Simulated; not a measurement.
# Li4Mn2Ge2Se8, r2SCAN: a self-consistent calculation at fixed positions

Program: an electronic-structure code (development build), plane waves with its own PAW datasets. The cell is a known structure type with other elements put in, at an estimated volume. It was generated, and needn't be a real material.

## Input

Lengths are in Å, energies in eV and positions fractional. Keys for the starting density, mixing and convergence are left out.

```yaml
crystal:
  lattice:
    - [6.55157238, 0.0, 0.0]
    - [0.0, 6.85897596, 0.0]
    - [-0.00906057, 0.0, 8.24279048]
  atoms:
    - { symbol: Li, position: [0.05, 0.84, 0.89] }
    - { symbol: Li, position: [0.55, 0.16, 0.39] }
    - { symbol: Li, position: [0.54, 0.689, 0.114] }
    - { symbol: Li, position: [0.04, 0.311, 0.614] }
    - { symbol: Mn, position: [0.5253, 0.67983, 0.64247] }
    - { symbol: Mn, position: [0.0253, 0.32017, 0.14247] }
    - { symbol: Ge, position: [0.02507, 0.82275, 0.38942] }
    - { symbol: Ge, position: [0.52507, 0.17725, 0.88942] }
    - { symbol: Se, position: [0.64052, 0.34149, 0.65309] }
    - { symbol: Se, position: [0.14052, 0.65851, 0.15309] }
    - { symbol: Se, position: [0.64566, 0.85216, 0.88273] }
    - { symbol: Se, position: [0.14566, 0.14784, 0.38273] }
    - { symbol: Se, position: [0.66495, 0.81335, 0.39573] }
    - { symbol: Se, position: [0.16495, 0.18665, 0.89573] }
    - { symbol: Se, position: [0.15131, 0.6802, 0.62928] }
    - { symbol: Se, position: [0.65131, 0.3198, 0.12928] }
kpoints:
  mp_grid: { grid: [3, 3, 3], shift: [0.5, 0.5, 0.5] }
magnetization:
  spin_polarized: false
scf:
  occupations: { method: fermi_dirac }
  lower_state_search: "off"
hamiltonian:
  pseudopotentials: { kind: paw }
  xc: r2scan
basis:
  ecutwfc: 500
```

## Result

- Free energy: -61067.3381 eV per cell, -3816.7086 eV per atom (its zero depends on the PAW datasets)
- Energy extrapolated to zero smearing: -61067.1550 eV per cell
- Valence electrons: 198
- k-points at the start of the run: 10
- Spin: not polarised

Electrons near each atom are the smooth valence density's integral over a sphere (radii in Å: Li 1.40, Mn 1.40, Ge 1.40, Se 1.40). The spheres may overlap, only waves up to 11 Å⁻¹ are summed, and the values aren't ionic charges.

| Atom | Electrons |
|---|---|
| Li 1 | 2.76 |
| Li 2 | 2.76 |
| Li 3 | 2.81 |
| Li 4 | 2.81 |
| Mn 5 | 14.34 |
| Mn 6 | 14.34 |
| Ge 7 | 13.10 |
| Ge 8 | 13.10 |
| Se 9 | 15.11 |
| Se 10 | 15.11 |
| Se 11 | 15.16 |
| Se 12 | 15.16 |
| Se 13 | 15.15 |
| Se 14 | 15.15 |
| Se 15 | 15.12 |
| Se 16 | 15.12 |

Long-wave Fourier components of the smooth valence density, as its integral over the cell times exp(-iG·r), in electrons:

| h k l | d, Å | Re | Im |
|---|---|---|---|
| 0 1 0 | 6.859 | 0.83 | 0.00 |
| 0 1 1 | 5.272 | -2.76 | -32.7 |
| 0 1 -1 | 5.272 | 2.76 | -32.7 |
| 1 0 -1 | 5.132 | 0.92 | 35.3 |
| 1 0 1 | 5.126 | -9.70 | -33.9 |
| 1 1 0 | 4.738 | -1.41 | 0.28 |
| 1 -1 0 | 4.738 | 1.41 | -0.28 |
| 0 0 2 | 4.121 | -1.07 | -1.29 |
| 1 1 -1 | 4.109 | -14.5 | 1.96 |
| 1 -1 -1 | 4.109 | -14.5 | 1.96 |
| 1 1 1 | 4.106 | -14.6 | 5.17 |
| 1 -1 1 | 4.106 | -14.6 | 5.17 |
| 0 1 2 | 3.533 | 12.9 | 67.8 |
| 0 1 -2 | 3.533 | 12.9 | -67.8 |

This state isn't known to be the ground state.
